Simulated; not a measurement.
# Sb2Au2Pr, PBE: a self-consistent calculation at fixed positions

Program: an electronic-structure code (development build), plane waves with its own PAW datasets. The cell is a known structure type with other elements put in, at an estimated volume. It was generated, and needn't be a real material.

## Input

Lengths are in Å, energies in eV and positions fractional. Keys for the starting density, mixing and convergence are left out.

```yaml
crystal:
  lattice:
    - [0.0, 4.688551, 0.0]
    - [4.688551, 0.0, 0.0]
    - [2.344276, 2.344276, -5.647548]
  atoms:
    - { symbol: Sb, position: [0.375, 0.375, 0.25] }
    - { symbol: Sb, position: [0.625, 0.625, 0.75] }
    - { symbol: Au, position: [0.75, 0.25, 0.5] }
    - { symbol: Au, position: [0.25, 0.75, 0.5] }
    - { symbol: Pr, position: [0.0, 0.0, 0.0] }
kpoints:
  mp_grid: { grid: [4, 4, 3], shift: [0.5, 0.5, 0.5] }
magnetization:
  spin_polarized: false
scf:
  occupations: { method: fermi_dirac }
  lower_state_search: "off"
hamiltonian:
  pseudopotentials: { kind: paw }
  xc: pbe
basis:
  ecutwfc: 420
```

## Result

- Free energy: -46203.3151 eV per cell, -9240.6630 eV per atom (its zero depends on the PAW datasets)
- Energy extrapolated to zero smearing: -46203.0254 eV per cell
- Valence electrons: 81
- k-points at the start of the run: 16
- Spin: not polarised

Electrons near each atom are the smooth valence density's integral over a sphere (radii in Å: Sb 1.40, Au 1.40, Pr 1.40). The spheres may overlap, only waves up to 11 Å⁻¹ are summed, and the values aren't ionic charges.

| Atom | Electrons |
|---|---|
| Sb 1 | 13.24 |
| Sb 2 | 13.24 |
| Au 3 | 17.94 |
| Au 4 | 17.94 |
| Pr 5 | 10.34 |

Long-wave Fourier components of the smooth valence density, as the integral over the cell of the density times exp(-iG·r), in electrons:

| h k l | d, Å | Re | Im |
|---|---|---|---|
| 0 0 1 | 5.647 | -23.0 | 0.00 |
| 0 1 0 | 4.330 | -7.72 | 0.00 |
| 0 1 1 | 4.330 | -7.72 | 0.00 |
| 1 0 0 | 4.330 | -7.72 | 0.00 |
| 1 0 1 | 4.330 | -7.72 | 0.00 |
| 1 -1 0 | 3.315 | 0.02 | 0.00 |
| 1 1 1 | 3.315 | 0.03 | 0.00 |
| 0 1 -1 | 2.936 | 17.7 | 0.00 |
| 0 1 2 | 2.936 | 17.7 | 0.00 |
| 1 0 2 | 2.936 | 17.7 | 0.00 |
| 1 0 -1 | 2.936 | 17.7 | 0.00 |
| 1 -1 1 | 2.859 | 27.6 | 0.00 |
| 1 1 0 | 2.859 | 27.6 | 0.00 |
| 1 1 2 | 2.859 | 27.6 | 0.00 |

This state isn't known to be the ground state. Spin polarisation was switched off, and a magnetic state may lie much lower.
